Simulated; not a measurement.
# F5Se2Rb, r2SCAN: a self-consistent calculation at fixed positions

Program: an electronic-structure code (development build), plane waves with its own PAW datasets. The cell is a known structure type with other elements put in, at an estimated volume, with no exact symmetry. It was generated, and needn't be a real material.

## Input

Lengths are in Å, energies in eV and positions fractional. Keys for the starting density, mixing and convergence are left out.

```yaml
crystal:
  lattice:
    - [4.384816, 2.588916, 0.0]
    - [4.425489, -2.588916, 0.0]
    - [0.117923, -0.03799, -6.755637]
  atoms:
    - { symbol: F, position: [0.323, 0.315, 0.2] }
    - { symbol: F, position: [0.584, 0.916, 0.475] }
    - { symbol: Se, position: [0.695, 0.605, 0.587] }
    - { symbol: F, position: [0.661, 0.673, 0.825] }
    - { symbol: F, position: [0.034, 0.366, 0.533] }
    - { symbol: Se, position: [0.36, 0.26, 0.437] }
    - { symbol: F, position: [0.47, 0.48, 0.53] }
    - { symbol: Rb, position: [0.0, 0.0, 0.0] }
kpoints:
  mp_grid: { grid: [4, 4, 3], shift: [0.5, 0.0, 0.5] }
magnetization:
  spin_polarized: false
scf:
  occupations: { method: fermi_dirac }
  lower_state_search: "off"
hamiltonian:
  pseudopotentials: { kind: paw }
  xc: r2scan
basis:
  ecutwfc: 500
```

## Result

- Free energy: -18250.9103 eV per cell, -2281.3638 eV per atom (its zero depends on the PAW datasets)
- Energy extrapolated to zero smearing: -18250.8352 eV per cell
- Valence electrons: 76
- k-points at the start of the run: 24
- Spin: not polarised

Electrons near each atom are the smooth valence density's integral over a sphere (radii in Å: F 0.96, Se 1.40, Rb 1.40). The spheres may overlap, only waves up to 11 Å⁻¹ are summed, and the values aren't ionic charges.

| Atom | Electrons |
|---|---|
| F 1 | 6.91 |
| F 2 | 7.25 |
| Se 3 | 19.59 |
| F 4 | 6.89 |
| F 5 | 7.22 |
| Se 6 | 19.64 |
| F 7 | 7.19 |
| Rb 8 | 7.45 |

Long-wave Fourier components of the smooth valence density, as its integral over the cell times exp(-iG·r), in electrons:

| h k l | d, Å | Re | Im |
|---|---|---|---|
| 0 0 1 | 6.756 | -32.6 | 3.10 |
| 0 1 0 | 4.479 | -15.3 | -7.46 |
| 1 0 0 | 4.449 | -18.0 | 2.58 |
| 1 1 0 | 4.404 | -19.8 | -5.78 |
| 0 1 1 | 3.757 | -0.35 | 0.01 |
| 1 0 1 | 3.722 | 0.36 | 0.31 |
| 1 1 1 | 3.719 | 37.2 | 6.21 |
| 0 1 -1 | 3.710 | 33.4 | 15.1 |
| 1 0 -1 | 3.709 | 36.6 | -2.51 |
| 1 1 -1 | 3.660 | 0.37 | -0.59 |
| 0 0 2 | 3.378 | 25.9 | -3.36 |
| 0 1 2 | 2.715 | 2.54 | 5.82 |
| 1 1 2 | 2.703 | -11.0 | -5.63 |
| 1 0 2 | 2.695 | 2.69 | -3.32 |

This state isn't known to be the ground state.
